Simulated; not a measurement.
# FCo, a composed functional: a self-consistent calculation at fixed positions

Program: an electronic-structure code (development build), plane waves with its own PAW datasets. The system is an isolated atom, molecule or cluster in a periodic box.

## Input

Lengths are in Å, energies in eV and positions fractional. Keys for the starting density, mixing and convergence are left out.

```yaml
crystal:
  lattice:
    - [10.025207, 0.0, 0.0]
    - [0.0, 13.186034, 0.0]
    - [0.0, 0.0, 9.969401]
  atoms:
    - { symbol: F, position: [0.026356, 0.092071, 0.097767] }
    - { symbol: Co, position: [0.879379, 0.977457, 0.059743] }
kpoints:
  mp_grid: { grid: [1, 1, 1], shift: [0.0, 0.0, 0.0] }
magnetization:
  spin_polarized: false
scf:
  occupations: { method: fermi_dirac }
  lower_state_search: "off"
hamiltonian:
  pseudopotentials: { kind: paw }
  xc: { exchange: { pbe: 0.72, rpw86: 0.28 }, correlation: pbe }
basis:
  ecutwfc: 420
```

## Result

- Free energy: -5937.8301 eV per cell, -2968.9150 eV per atom (its zero depends on the PAW datasets)
- Energy extrapolated to zero smearing: -5937.5800 eV per cell
- Valence electrons: 24
- k-points at the start of the run: 1
- Spin: not polarised

Electrons near each atom are the smooth valence density's integral over a sphere (radii in Å: F 0.96, Co 1.39). The spheres may overlap, only waves up to 11 Å⁻¹ are summed, and the values aren't ionic charges.

| Atom | Electrons |
|---|---|
| F 1 | 6.54 |
| Co 2 | 15.73 |

Long-wave Fourier components of the smooth valence density, as its integral over the cell times exp(-iG·r), in electrons:

| h k l | d, Å | Re | Im |
|---|---|---|---|
| 0 1 0 | 13.186 | 22.2 | -1.76 |
| 1 0 0 | 10.025 | 18.9 | 9.80 |
| 0 0 1 | 9.969 | 20.8 | -10.1 |
| 1 1 0 | 7.981 | 15.2 | 7.52 |
| 1 -1 0 | 7.981 | 19.4 | 11.9 |
| 0 1 1 | 7.952 | 18.0 | -10.3 |
| 0 1 -1 | 7.952 | 20.8 | 8.02 |
| 1 0 1 | 7.069 | 19.5 | 0.82 |
| 1 0 -1 | 7.069 | 13.0 | 17.1 |
| 0 2 0 | 6.593 | 17.7 | -2.12 |
| 1 1 1 | 6.230 | 14.8 | 0.87 |
| 1 1 -1 | 6.230 | 11.4 | 13.8 |
| 1 -1 1 | 6.230 | 21.6 | 2.25 |
| 1 -1 -1 | 6.230 | 12.0 | 18.7 |

This state isn't known to be the ground state.
